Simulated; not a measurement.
# B5Te3Ca2, PBE: a self-consistent calculation at fixed positions

Program: an electronic-structure code (development build), plane waves with its own PAW datasets. The cell is a known structure type with other elements put in, then strained and with its atoms displaced. It was generated, and needn't be a real material.

## Input

Lengths are in Å, energies in eV and positions fractional. Keys for the starting density, mixing and convergence are left out.

```yaml
crystal:
  lattice:
    - [-0.016643, 4.473713, -0.030776]
    - [0.658975, -2.278487, 5.731313]
    - [7.353614, -2.264071, 0.042216]
  atoms:
    - { symbol: B, position: [0.420311, 0.012545, 0.292108] }
    - { symbol: B, position: [0.137263, 0.01515, 0.697864] }
    - { symbol: B, position: [0.463764, 0.015988, 0.893627] }
    - { symbol: B, position: [0.616313, 0.991642, 0.108258] }
    - { symbol: B, position: [0.700328, 0.508372, 0.481724] }
    - { symbol: Te, position: [0.850235, 0.865877, 0.395297] }
    - { symbol: Te, position: [0.627389, 0.143585, 0.58982] }
    - { symbol: Te, position: [0.99866, 0.003134, 0.97583] }
    - { symbol: Ca, position: [0.07136, 0.449568, 0.237331] }
    - { symbol: Ca, position: [0.331268, 0.555787, 0.750119] }
kpoints:
  mp_grid: { grid: [5, 3, 3], shift: [0.0, 0.0, 0.5] }
magnetization:
  spin_polarized: false
scf:
  occupations: { method: fermi_dirac }
  lower_state_search: "off"
hamiltonian:
  pseudopotentials: { kind: paw }
  xc: pbe
basis:
  ecutwfc: 420
```

## Result

- Free energy: -25343.6028 eV per cell, -2534.3603 eV per atom (its zero depends on the PAW datasets)
- Energy extrapolated to zero smearing: -25343.5286 eV per cell
- Valence electrons: 83
- k-points at the start of the run: 23
- Spin: not polarised

Electrons near each atom are the smooth valence density's integral over a sphere (radii in Å: B 1.15, Te 1.40, Ca 1.40). The spheres may overlap, only waves up to 11 Å⁻¹ are summed, and the values aren't ionic charges.

| Atom | Electrons |
|---|---|
| B 1 | 2.68 |
| B 2 | 2.82 |
| B 3 | 3.24 |
| B 4 | 3.21 |
| B 5 | 2.83 |
| Te 6 | 14.38 |
| Te 7 | 14.27 |
| Te 8 | 14.34 |
| Ca 9 | 8.37 |
| Ca 10 | 8.37 |

Long-wave Fourier components of the smooth valence density, as its integral over the cell times exp(-iG·r), in electrons:

| h k l | d, Å | Re | Im |
|---|---|---|---|
| 0 0 1 | 7.295 | -8.69 | 0.70 |
| 0 1 0 | 5.713 | 22.7 | -0.95 |
| 0 1 1 | 4.777 | 9.66 | 1.60 |
| 0 1 -1 | 4.263 | -2.90 | -0.80 |
| 1 -1 -1 | 4.075 | 7.76 | 6.83 |
| 1 0 0 | 4.028 | 8.62 | 9.06 |
| 1 -1 0 | 3.972 | 4.88 | 8.12 |
| 1 0 -1 | 3.950 | 5.10 | -1.47 |
| 0 0 2 | 3.647 | 4.49 | 3.12 |
| 0 1 2 | 3.251 | 7.32 | 2.57 |
| 1 -1 -2 | 3.251 | 10.9 | -30.2 |
| 1 0 1 | 3.214 | 15.0 | -24.5 |
| 1 -1 1 | 3.099 | 7.52 | 0.43 |
| 1 0 -2 | 3.099 | 5.76 | 3.52 |

This state isn't known to be the ground state.
